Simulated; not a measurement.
# Ir2LiO6Ag3, PBE with spin-orbit coupling: a self-consistent calculation at fixed positions

Program: an electronic-structure code (development build), plane waves with its own PAW datasets. The cell is strained, with displaced atoms. It was generated, and needn't be a real material.

## Input

Lengths are in Å, energies in eV and positions fractional. Keys for the starting density, mixing and convergence are left out.

```yaml
crystal:
  lattice:
    - [2.672972, 4.521536, -0.008195]
    - [2.597701, -4.478046, 0.014336]
    - [1.786845, 0.030191, -6.227363]
  atoms:
    - { symbol: Ir, position: [0.331055, 0.672671, 0.997693] }
    - { symbol: Ir, position: [0.660525, 0.320392, 0.002979] }
    - { symbol: Li, position: [0.010078, 0.007228, 0.00648] }
    - { symbol: O, position: [0.382492, 0.395871, 0.813736] }
    - { symbol: O, position: [0.59599, 0.595392, 0.160896] }
    - { symbol: O, position: [0.752755, 0.086348, 0.834317] }
    - { symbol: O, position: [0.935828, 0.270218, 0.181499] }
    - { symbol: O, position: [0.265651, 0.942383, 0.167376] }
    - { symbol: O, position: [0.030541, 0.711963, 0.856037] }
    - { symbol: Ag, position: [0.818832, 0.144733, 0.522242] }
    - { symbol: Ag, position: [0.181412, 0.836597, 0.505095] }
    - { symbol: Ag, position: [0.512279, 0.516677, 0.498565] }
kpoints:
  mp_grid: { grid: [4, 4, 3], shift: [0.0, 0.0, 0.5] }
magnetization:
  noncollinear: true
  spin_orbit: true
scf:
  occupations: { method: fermi_dirac }
hamiltonian:
  pseudopotentials: { kind: paw_fr }
  xc: pbe
basis:
  ecutwfc: 420
```

## Result

- Free energy: -50315.0000 eV per cell, -4192.9167 eV per atom (its zero depends on the PAW datasets)
- Energy extrapolated to zero smearing: -50314.8969 eV per cell
- Valence electrons: 130
- k-points at the start of the run: 26
- Spin: spinor wavefunctions, with every site's spin moment under 0.01 μB

Electrons near each atom are the smooth valence density's integral over a sphere (radii in Å: Ir 1.40, Li 1.40, O 0.95, Ag 1.40). The spheres may overlap, only waves up to 11 Å⁻¹ are summed, and the values aren't ionic charges.

| Atom | Electrons |
|---|---|
| Ir 1 | 16.21 |
| Ir 2 | 16.46 |
| Li 3 | 3.91 |
| O 4 | 5.67 |
| O 5 | 5.71 |
| O 6 | 5.75 |
| O 7 | 5.63 |
| O 8 | 5.71 |
| O 9 | 5.72 |
| Ag 10 | 18.22 |
| Ag 11 | 18.05 |
| Ag 12 | 18.22 |

Long-wave Fourier components of the smooth valence density, as its integral over the cell times exp(-iG·r), in electrons:

| h k l | d, Å | Re | Im |
|---|---|---|---|
| 0 0 1 | 6.229 | -2.44 | 2.29 |
| 1 -1 0 | 4.499 | -11.3 | 1.29 |
| 1 0 0 | 4.443 | -11.9 | 1.18 |
| 0 1 0 | 4.388 | -8.02 | 1.13 |
| 1 0 1 | 4.122 | -8.45 | 0.40 |
| 0 1 1 | 4.066 | -9.45 | -1.48 |
| 1 -1 1 | 3.656 | -12.3 | -2.66 |
| 1 -1 -1 | 3.639 | -7.88 | -1.51 |
| 1 0 -1 | 3.262 | -3.95 | -2.15 |
| 0 1 -1 | 3.246 | -10.7 | -2.51 |
| 0 0 2 | 3.115 | 46.8 | -4.23 |
| 1 0 2 | 2.904 | -7.82 | 0.66 |
| 0 1 2 | 2.880 | -7.02 | 2.16 |
| 1 1 1 | 2.611 | -31.4 | 2.51 |

This state isn't known to be the ground state.
